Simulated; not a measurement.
# Fe2Ge2La, a composed functional: a self-consistent calculation at fixed positions

Program: an electronic-structure code (development build), plane waves with its own PAW datasets. The cell is a known structure type with other elements put in, then strained and with its atoms displaced. It was generated, and needn't be a real material.

## Input

Lengths are in Å, energies in eV and positions fractional. Keys for the starting density, mixing and convergence are left out.

```yaml
crystal:
  lattice:
    - [0.164166, 3.996748, -0.039062]
    - [4.259965, 0.164166, -0.045969]
    - [2.271236, 2.130737, -5.499526]
  atoms:
    - { symbol: Fe, position: [0.806955, 0.263556, 0.540328] }
    - { symbol: Fe, position: [0.227923, 0.780005, 0.501073] }
    - { symbol: Ge, position: [0.369945, 0.368546, 0.267217] }
    - { symbol: Ge, position: [0.574457, 0.607105, 0.775364] }
    - { symbol: La, position: [0.028965, 0.018175, 0.982093] }
kpoints:
  mp_grid: { grid: [5, 5, 4], shift: [0.5, 0.5, 0.5] }
magnetization:
  spin_polarized: false
scf:
  occupations: { method: fermi_dirac }
  lower_state_search: "off"
hamiltonian:
  pseudopotentials: { kind: paw }
  xc:
    exchange: { pbe: { weight: 1.0, kappa: 0.985, mu: 0.2547 } }
    correlation: pbe
basis:
  ecutwfc: 420
```

## Result

- Free energy: -23909.0309 eV per cell, -4781.8062 eV per atom (its zero depends on the PAW datasets)
- Energy extrapolated to zero smearing: -23908.9199 eV per cell
- Valence electrons: 71
- k-points at the start of the run: 50
- Spin: not polarised

Electrons near each atom are the smooth valence density's integral over a sphere (radii in Å: Fe 1.40, Ge 1.40, La 1.40). The spheres may overlap, only waves up to 11 Å⁻¹ are summed, and the values aren't ionic charges.

| Atom | Electrons |
|---|---|
| Fe 1 | 15.76 |
| Fe 2 | 15.69 |
| Ge 3 | 13.19 |
| Ge 4 | 13.22 |
| La 5 | 8.26 |

Long-wave Fourier components of the smooth valence density, as its integral over the cell times exp(-iG·r), in electrons:

| h k l | d, Å | Re | Im |
|---|---|---|---|
| 0 0 1 | 5.455 | -19.9 | 4.51 |
| 0 1 1 | 3.987 | -7.75 | 0.40 |
| 0 1 0 | 3.932 | -8.97 | -2.09 |
| 1 0 1 | 3.766 | -17.0 | 1.28 |
| 1 0 0 | 3.724 | -5.37 | -4.70 |
| 1 1 1 | 3.030 | 2.77 | 9.64 |
| 1 -1 0 | 2.799 | 0.87 | 1.03 |
| 0 1 2 | 2.791 | 12.2 | -0.41 |
| 0 1 -1 | 2.735 | 11.3 | 1.83 |
| 0 0 2 | 2.728 | 5.70 | 0.24 |
| 1 0 2 | 2.711 | 26.8 | -4.88 |
| 1 1 2 | 2.681 | 17.7 | -9.60 |
| 1 0 -1 | 2.663 | 10.2 | 2.19 |
| 1 1 0 | 2.618 | 25.9 | -5.17 |

This state isn't known to be the ground state.
